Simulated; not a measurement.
# Na2N2O6, r2SCAN: a self-consistent calculation at fixed positions

Program: an electronic-structure code (development build), plane waves with its own PAW datasets. The cell is strained, with displaced atoms. It was generated, and needn't be a real material.

## Input

Lengths are in Å, energies in eV and positions fractional. Keys for the starting density, mixing and convergence are left out.

```yaml
crystal:
  lattice:
    - [5.159585, -0.056113, -0.044179]
    - [-2.628388, 4.315217, -0.059703]
    - [-2.644846, 1.352664, 5.562724]
  atoms:
    - { symbol: Na, position: [0.004046, 0.994045, 0.016903] }
    - { symbol: Na, position: [0.518631, 0.472004, 0.50731] }
    - { symbol: "N", position: [0.275333, 0.782399, 0.750996] }
    - { symbol: "N", position: [0.756211, 0.254192, 0.244173] }
    - { symbol: O, position: [0.49699, 0.762417, 0.754595] }
    - { symbol: O, position: [0.268402, 0.013829, 0.767595] }
    - { symbol: O, position: [0.000777, 0.48689, 0.769494] }
    - { symbol: O, position: [0.512244, 0.242377, 0.258136] }
    - { symbol: O, position: [0.759383, 0.010642, 0.254187] }
    - { symbol: O, position: [0.99733, 0.469344, 0.246276] }
kpoints:
  mp_grid: { grid: [4, 4, 3], shift: [0.5, 0.5, 0.0] }
magnetization:
  spin_polarized: false
scf:
  occupations: { method: fermi_dirac, width: 0.0256 }
  lower_state_search: "off"
hamiltonian:
  pseudopotentials: { kind: paw }
  xc: r2scan
basis:
  ecutwfc: 500
```

## Result

- Free energy: -7151.2823 eV per cell, -715.1282 eV per atom (its zero depends on the PAW datasets)
- Energy extrapolated to zero smearing: -7151.2823 eV per cell
- Valence electrons: 64
- k-points at the start of the run: 24
- Spin: not polarised

Electrons near each atom are the smooth valence density's integral over a sphere (radii in Å: Na 1.40, N 1.02, O 0.95). The spheres may overlap, only waves up to 11 Å⁻¹ are summed, and the values aren't ionic charges.

| Atom | Electrons |
|---|---|
| Na 1 | 8.36 |
| Na 2 | 8.36 |
| N 3 | 6.58 |
| N 4 | 7.32 |
| O 5 | 6.12 |
| O 6 | 6.03 |
| O 7 | 5.73 |
| O 8 | 6.01 |
| O 9 | 6.13 |
| O 10 | 6.30 |

Long-wave Fourier components of the smooth valence density, as its integral over the cell times exp(-iG·r), in electrons:

| h k l | d, Å | Re | Im |
|---|---|---|---|
| 0 0 1 | 5.564 | 1.30 | -0.57 |
| 1 -1 -1 | 4.308 | -1.41 | 2.01 |
| 1 0 0 | 4.197 | -0.59 | 1.13 |
| 0 1 0 | 4.188 | 1.41 | -3.36 |
| 1 -1 0 | 3.943 | -4.01 | -1.34 |
| 1 0 -1 | 3.932 | -2.13 | 0.90 |
| 0 1 1 | 3.754 | -2.94 | 1.34 |
| 0 1 -1 | 3.048 | 27.9 | 1.94 |
| 1 -1 -2 | 3.042 | 28.0 | -0.73 |
| 1 0 1 | 2.969 | 28.7 | -3.83 |
| 0 0 2 | 2.782 | -17.9 | 0.49 |
| 1 0 -2 | 2.700 | -0.37 | 0.86 |
| 1 -1 1 | 2.679 | 0.16 | 0.93 |
| 0 1 2 | 2.586 | -1.02 | 0.46 |

This state isn't known to be the ground state.
